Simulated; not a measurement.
# NaLi2Ir, PBE: a self-consistent calculation at fixed positions

Program: an electronic-structure code (development build), plane waves with its own PAW datasets. The cell is a known structure type with other elements put in, at an estimated volume. It was generated, and needn't be a real material.

## Input

Lengths are in Å, energies in eV and positions fractional. Keys for the starting density, mixing and convergence are left out.

```yaml
crystal:
  lattice:
    - [1.928631, 3.319561, 0.0]
    - [1.928631, -3.319561, 0.0]
    - [0.0, 0.0, -4.798108]
  atoms:
    - { symbol: Na, position: [0.5, 0.5, 0.5] }
    - { symbol: Li, position: [0.166, 0.834, 0.5] }
    - { symbol: Li, position: [0.834, 0.166, 0.5] }
    - { symbol: Ir, position: [0.5, 0.5, 0.0] }
kpoints:
  mp_grid: { grid: [5, 5, 4], shift: [0.0, 0.0, 0.0] }
magnetization:
  spin_polarized: false
scf:
  occupations: { method: fermi_dirac }
  lower_state_search: "off"
hamiltonian:
  pseudopotentials: { kind: paw }
  xc: pbe
basis:
  ecutwfc: 420
```

## Result

- Free energy: -13824.1829 eV per cell, -3456.0457 eV per atom (its zero depends on the PAW datasets)
- Energy extrapolated to zero smearing: -13824.1373 eV per cell
- Valence electrons: 32
- k-points at the start of the run: 27
- Spin: not polarised

Electrons near each atom are the smooth valence density's integral over a sphere (radii in Å: Na 1.40, Li 1.40, Ir 1.40). The spheres may overlap, only waves up to 11 Å⁻¹ are summed, and the values aren't ionic charges.

| Atom | Electrons |
|---|---|
| Na 1 | 9.15 |
| Li 2 | 2.91 |
| Li 3 | 2.91 |
| Ir 4 | 15.56 |

Long-wave Fourier components of the smooth valence density, as its integral over the cell times exp(-iG·r), in electrons:

| h k l | d, Å | Re | Im |
|---|---|---|---|
| 0 0 1 | 4.798 | 1.46 | 0.00 |
| 0 1 0 | 3.335 | -15.9 | 0.00 |
| 1 0 0 | 3.335 | -15.9 | 0.00 |
| 1 -1 0 | 3.320 | 15.9 | 0.00 |
| 0 1 1 | 2.739 | -4.36 | 0.00 |
| 0 1 -1 | 2.739 | -4.36 | 0.00 |
| 1 0 1 | 2.739 | -4.36 | 0.00 |
| 1 0 -1 | 2.739 | -4.36 | 0.00 |
| 1 -1 1 | 2.730 | 4.30 | 0.00 |
| 1 -1 -1 | 2.730 | 4.30 | 0.00 |
| 0 0 2 | 2.399 | 16.4 | 0.00 |
| 0 1 2 | 1.948 | -9.09 | 0.00 |
| 0 1 -2 | 1.948 | -9.09 | 0.00 |
| 1 0 2 | 1.948 | -9.09 | 0.00 |

This state isn't known to be the ground state.
